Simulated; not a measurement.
# BrBeO4, LDA: a self-consistent calculation at fixed positions

Program: an electronic-structure code (development build), plane waves with its own PAW datasets. The cell is disordered. It was generated, and needn't be a real material.

## Input

Lengths are in Å, energies in eV and positions fractional. Keys for the starting density, mixing and convergence are left out.

```yaml
crystal:
  lattice:
    - [4.541175, 0.080009, -0.325562]
    - [-0.329141, 4.935351, 0.246715]
    - [0.566918, 0.403027, 4.03152]
  atoms:
    - { symbol: Br, position: [0.542897, 0.452443, 0.966141] }
    - { symbol: Be, position: [0.165939, 0.003014, 0.852576] }
    - { symbol: O, position: [0.311392, 0.711582, 0.437009] }
    - { symbol: O, position: [0.930561, 0.406574, 0.439483] }
    - { symbol: O, position: [0.763668, 0.87236, 0.544565] }
    - { symbol: O, position: [0.649596, 0.948928, 0.051281] }
kpoints:
  mp_grid: { grid: [4, 4, 5], shift: [0.0, 0.0, 0.0] }
magnetization:
  spin_polarized: false
scf:
  occupations: { method: fermi_dirac, width: 0.0285 }
  lower_state_search: "off"
hamiltonian:
  pseudopotentials: { kind: paw }
  xc: lda
basis:
  ecutwfc: 420
```

## Result

- Free energy: -4983.6434 eV per cell, -830.6072 eV per atom (its zero depends on the PAW datasets)
- Energy extrapolated to zero smearing: -4983.6341 eV per cell
- Valence electrons: 33
- k-points at the start of the run: 42
- Spin: not polarised

Electrons near each atom are the smooth valence density's integral over a sphere (radii in Å: Br 1.40, Be 1.31, O 0.95). The spheres may overlap, only waves up to 11 Å⁻¹ are summed, and the values aren't ionic charges.

| Atom | Electrons |
|---|---|
| Br 1 | 5.62 |
| Be 2 | 0.78 |
| O 3 | 5.17 |
| O 4 | 5.13 |
| O 5 | 5.14 |
| O 6 | 5.20 |

Long-wave Fourier components of the smooth valence density, as its integral over the cell times exp(-iG·r), in electrons:

| h k l | d, Å | Re | Im |
|---|---|---|---|
| 0 1 0 | 4.895 | -0.73 | 6.23 |
| 1 0 0 | 4.534 | -3.80 | 7.30 |
| 0 0 1 | 4.040 | -5.04 | -2.61 |
| 1 -1 0 | 3.435 | -3.18 | 8.62 |
| 0 1 1 | 3.359 | 3.33 | -3.51 |
| 1 1 0 | 3.227 | -1.25 | 1.32 |
| 1 0 1 | 3.139 | -8.68 | 1.43 |
| 0 1 -1 | 2.919 | 2.43 | -4.92 |
| 1 0 -1 | 2.906 | -6.19 | 2.06 |
| 1 1 1 | 2.727 | -1.74 | 3.11 |
| 1 -1 -1 | 2.672 | 2.29 | -6.92 |
| 1 -1 1 | 2.566 | 5.75 | 1.65 |
| 0 2 0 | 2.448 | 2.49 | 8.40 |
| 1 1 -1 | 2.356 | 0.73 | 2.74 |

This state isn't known to be the ground state.
